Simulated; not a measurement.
# SmNi2Ge2, BLYP: a self-consistent calculation at fixed positions

Program: an electronic-structure code (development build), plane waves with its own PAW datasets. The cell is a known structure type with other elements put in, at an estimated volume. It was generated, and needn't be a real material.

## Input

Lengths are in Å, energies in eV and positions fractional. Keys for the starting density, mixing and convergence are left out.

```yaml
crystal:
  lattice:
    - [0.0, 4.2124935, 0.0]
    - [4.2124935, 0.0, 0.0]
    - [2.10624675, 2.10624675, -4.9465494]
  atoms:
    - { symbol: Sm, position: [0.0, 0.0, 0.0] }
    - { symbol: Ni, position: [0.75, 0.25, 0.5] }
    - { symbol: Ni, position: [0.25, 0.75, 0.5] }
    - { symbol: Ge, position: [0.366, 0.366, 0.268] }
    - { symbol: Ge, position: [0.634, 0.634, 0.732] }
kpoints:
  mp_grid: { grid: [5, 5, 4], shift: [0.5, 0.5, 0.5] }
magnetization:
  spin_polarized: false
scf:
  occupations: { method: fermi_dirac, width: 0.0533 }
  lower_state_search: "off"
hamiltonian:
  pseudopotentials: { kind: paw }
  xc: blyp
basis:
  ecutwfc: 420
```

## Result

- Free energy: -28570.4698 eV per cell, -5714.0940 eV per atom (its zero depends on the PAW datasets)
- Energy extrapolated to zero smearing: -28570.3747 eV per cell
- Valence electrons: 80
- k-points at the start of the run: 30
- Spin: not polarised

Electrons near each atom are the smooth valence density's integral over a sphere (radii in Å: Sm 1.40, Ni 1.38, Ge 1.40). The spheres may overlap, only waves up to 11 Å⁻¹ are summed, and the values aren't ionic charges.

| Atom | Electrons |
|---|---|
| Sm 1 | 13.62 |
| Ni 2 | 17.84 |
| Ni 3 | 17.84 |
| Ge 4 | 13.29 |
| Ge 5 | 13.29 |

Long-wave Fourier components of the smooth valence density, as its integral over the cell times exp(-iG·r), in electrons:

| h k l | d, Å | Re | Im |
|---|---|---|---|
| 0 0 1 | 4.947 | -22.7 | 0.00 |
| 0 1 0 | 3.876 | -3.98 | 0.00 |
| 0 1 1 | 3.876 | -3.98 | 0.00 |
| 1 0 0 | 3.876 | -3.98 | 0.00 |
| 1 0 1 | 3.876 | -3.98 | 0.00 |
| 1 1 1 | 2.979 | 0.66 | 0.00 |
| 1 -1 0 | 2.979 | 0.65 | 0.00 |
| 0 1 2 | 2.597 | 21.9 | 0.00 |
| 0 1 -1 | 2.597 | 21.9 | 0.00 |
| 1 0 2 | 2.597 | 21.9 | 0.00 |
| 1 0 -1 | 2.597 | 21.9 | 0.00 |
| 1 1 0 | 2.552 | 30.3 | 0.00 |
| 1 1 2 | 2.552 | 30.3 | 0.00 |
| 1 -1 1 | 2.552 | 30.3 | 0.00 |

A later search on this cell and these settings reached a state 18 meV per atom lower, so the state above isn't the ground state.
